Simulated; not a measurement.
# Rh2B2Ba, PBE: a self-consistent calculation at fixed positions

Program: an electronic-structure code (development build), plane waves with its own PAW datasets. The cell is a known structure type with other elements put in, then strained and with its atoms displaced. It was generated, and needn't be a real material.

## Input

Lengths are in Å, energies in eV and positions fractional. Keys for the starting density, mixing and convergence are left out.

```yaml
crystal:
  lattice:
    - [0.029272, 3.913197, 0.04355]
    - [3.830399, 0.029272, -0.004065]
    - [1.935727, 1.908112, -5.786761]
  atoms:
    - { symbol: Rh, position: [0.776715, 0.243513, 0.497849] }
    - { symbol: Rh, position: [0.27032, 0.752057, 0.508395] }
    - { symbol: B, position: [0.378005, 0.383574, 0.244754] }
    - { symbol: B, position: [0.631516, 0.61669, 0.743178] }
    - { symbol: Ba, position: [0.012463, 0.000159, 0.000259] }
kpoints:
  mp_grid: { grid: [5, 5, 3], shift: [0.5, 0.0, 0.5] }
magnetization:
  spin_polarized: false
scf:
  occupations: { method: fermi_dirac }
  lower_state_search: "off"
hamiltonian:
  pseudopotentials: { kind: paw }
  xc: pbe
basis:
  ecutwfc: 420
```

## Result

- Free energy: -19066.6163 eV per cell, -3813.3233 eV per atom (its zero depends on the PAW datasets)
- Energy extrapolated to zero smearing: -19066.5616 eV per cell
- Valence electrons: 50
- k-points at the start of the run: 38
- Spin: not polarised

Electrons near each atom are the smooth valence density's integral over a sphere (radii in Å: Rh 1.40, B 1.15, Ba 1.40). The spheres may overlap, only waves up to 11 Å⁻¹ are summed, and the values aren't ionic charges.

| Atom | Electrons |
|---|---|
| Rh 1 | 16.20 |
| Rh 2 | 16.21 |
| B 3 | 2.39 |
| B 4 | 2.45 |
| Ba 5 | 7.44 |

Long-wave Fourier components of the smooth valence density, as its integral over the cell times exp(-iG·r), in electrons:

| h k l | d, Å | Re | Im |
|---|---|---|---|
| 0 0 1 | 5.805 | -22.6 | 0.57 |
| 1 0 0 | 3.732 | 2.81 | -0.38 |
| 1 0 1 | 3.683 | 2.55 | -0.45 |
| 0 1 1 | 3.640 | 0.89 | -0.09 |
| 0 1 0 | 3.635 | 2.73 | 0.01 |
| 0 0 2 | 2.903 | 21.3 | -1.03 |
| 1 0 -1 | 2.782 | 3.46 | -0.20 |
| 1 1 1 | 2.758 | -14.4 | 2.83 |
| 0 1 2 | 2.725 | 6.21 | 0.06 |
| 1 0 2 | 2.722 | 3.37 | 0.01 |
| 0 1 -1 | 2.719 | 4.32 | -0.05 |
| 1 -1 0 | 2.716 | -14.2 | 2.87 |
| 1 1 0 | 2.505 | 20.1 | -2.59 |
| 1 1 2 | 2.478 | 19.5 | -3.23 |

This state isn't known to be the ground state.
